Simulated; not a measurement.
# Zr2Au, a composed functional: a self-consistent calculation at fixed positions

Program: an electronic-structure code (development build), plane waves with its own PAW datasets. The cell is a crystal's, with a point defect. It was generated, and needn't be a real material.

## Input

Lengths are in Å, energies in eV and positions fractional. Keys for the starting density, mixing and convergence are left out.

```yaml
crystal:
  lattice:
    - [0.009368, 3.141307, 0.038477]
    - [3.270305, 0.009368, -0.031519]
    - [1.695227, 1.50772, -5.655789]
  atoms:
    - { symbol: Zr, position: [0.373901, 0.270314, 0.306302] }
    - { symbol: Au, position: [0.718886, 0.609549, 0.73739] }
    - { symbol: Zr, position: [0.003714, 0.971607, 0.960248] }
kpoints:
  mp_grid: { grid: [4, 4, 2], shift: [0, 0, 0] }
magnetization:
  spin_polarized: false
scf:
  occupations: { method: fermi_dirac }
hamiltonian:
  pseudopotentials: { kind: paw }
  xc:
    exchange: pbe
    correlation: pbe
    exx: [{ coeff: 0.391, omega: 0.931 }, { coeff: 0.092 }]
basis:
  ecutwfc: 420
```

## Result

The hybrid ran on the mesh above. Its free energy and density were then corrected to a 6×6×3 mesh, by adding the change that a PBE run showed between the two meshes.

- Free energy: -21526.1913 eV per cell, -7175.3971 eV per atom (its zero depends on the PAW datasets)
- Valence electrons: 43
- k-points at the start of the run: 20
- Spin: not polarised

Electrons near each atom are the smooth valence density's integral over a sphere (radii in Å: Zr 1.40, Au 1.40). The spheres may overlap, only waves up to 11 Å⁻¹ are summed, and the values aren't ionic charges.

| Atom | Electrons |
|---|---|
| Zr 1 | 10.04 |
| Au 2 | 18.33 |
| Zr 3 | 10.61 |

Long-wave Fourier components of the smooth valence density, as its integral over the cell times exp(-iG·r), in electrons:

| h k l | d, Å | Re | Im |
|---|---|---|---|
| 0 0 1 | 5.657 | 4.76 | 9.69 |
| 0 1 1 | 3.158 | -6.81 | -4.58 |
| 0 1 0 | 3.125 | -4.05 | 2.75 |
| 1 0 0 | 3.045 | -0.43 | 7.31 |
| 1 0 1 | 3.007 | -8.05 | 3.49 |
| 0 0 2 | 2.829 | -10.3 | 4.41 |
| 0 1 2 | 2.495 | 15.3 | 1.06 |
| 0 1 -1 | 2.447 | 15.3 | 7.45 |
| 1 0 -1 | 2.443 | 17.7 | -1.97 |
| 1 0 2 | 2.385 | 11.1 | -6.21 |
| 1 1 1 | 2.272 | 15.2 | -0.67 |
| 1 -1 0 | 2.258 | 13.5 | -8.53 |
| 1 -1 -1 | 2.120 | -1.21 | -3.74 |
| 1 1 0 | 2.111 | -2.35 | -3.51 |

This state isn't known to be the ground state.
